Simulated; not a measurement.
# KTl2S4Sb, r2SCAN: a self-consistent calculation at fixed positions

Program: an electronic-structure code (development build), plane waves with its own PAW datasets. The cell is a known structure type with other elements put in, then strained and with its atoms displaced. It was generated, and needn't be a real material.

## Input

Lengths are in Å, energies in eV and positions fractional. Keys for the starting density, mixing and convergence are left out.

```yaml
crystal:
  lattice:
    - [-3.589859, 3.694758, 4.32748]
    - [3.544536, -3.739292, 4.326837]
    - [3.430168, 3.579601, -4.363823]
  atoms:
    - { symbol: K, position: [0.973561, 0.014341, 0.019107] }
    - { symbol: Tl, position: [0.761791, 0.261495, 0.524773] }
    - { symbol: Tl, position: [0.211236, 0.752071, 0.496628] }
    - { symbol: S, position: [0.841664, 0.395544, 0.944655] }
    - { symbol: S, position: [0.536819, 0.525097, 0.387518] }
    - { symbol: S, position: [0.463299, 0.849852, 0.958874] }
    - { symbol: S, position: [0.156228, 0.106428, 0.571734] }
    - { symbol: Sb, position: [0.520894, 0.541631, 0.994092] }
kpoints:
  mp_grid: { grid: [3, 4, 4], shift: [0.0, 0.5, 0.5] }
magnetization:
  spin_polarized: false
scf:
  occupations: { method: fermi_dirac }
  lower_state_search: "off"
hamiltonian:
  pseudopotentials: { kind: paw }
  xc: r2scan
basis:
  ecutwfc: 500
```

## Result

- Free energy: -34583.1726 eV per cell, -4322.8966 eV per atom (its zero depends on the PAW datasets)
- Energy extrapolated to zero smearing: -34583.1103 eV per cell
- Valence electrons: 74
- k-points at the start of the run: 24
- Spin: not polarised

Electrons near each atom are the smooth valence density's integral over a sphere (radii in Å: K 1.40, Tl 1.40, S 1.32, Sb 1.40). The spheres may overlap, only waves up to 11 Å⁻¹ are summed, and the values aren't ionic charges.

| Atom | Electrons |
|---|---|
| K 1 | 7.84 |
| Tl 2 | 11.39 |
| Tl 3 | 11.40 |
| S 4 | 5.45 |
| S 5 | 5.22 |
| S 6 | 5.47 |
| S 7 | 5.37 |
| Sb 8 | 13.09 |

Long-wave Fourier components of the smooth valence density, as its integral over the cell times exp(-iG·r), in electrons:

| h k l | d, Å | Re | Im |
|---|---|---|---|
| 0 1 -1 | 5.595 | -8.16 | 2.70 |
| 1 0 0 | 5.537 | -5.84 | 3.16 |
| 1 0 -1 | 5.457 | -8.85 | 5.43 |
| 0 1 0 | 5.399 | -7.24 | 1.21 |
| 1 -1 0 | 5.147 | 0.00 | 0.55 |
| 0 0 1 | 4.921 | -0.06 | 2.56 |
| 1 1 -1 | 4.327 | -8.87 | -5.06 |
| 1 -1 1 | 3.634 | 20.6 | 3.09 |
| 1 -1 -1 | 3.485 | 19.8 | 10.6 |
| 2 0 -1 | 3.313 | 29.9 | 12.7 |
| 0 2 -1 | 3.311 | 26.7 | 5.11 |
| 1 1 -2 | 3.274 | 25.6 | -9.33 |
| 1 1 0 | 3.226 | 30.1 | -12.3 |
| 1 -2 1 | 3.074 | 0.98 | 2.93 |

This state isn't known to be the ground state.
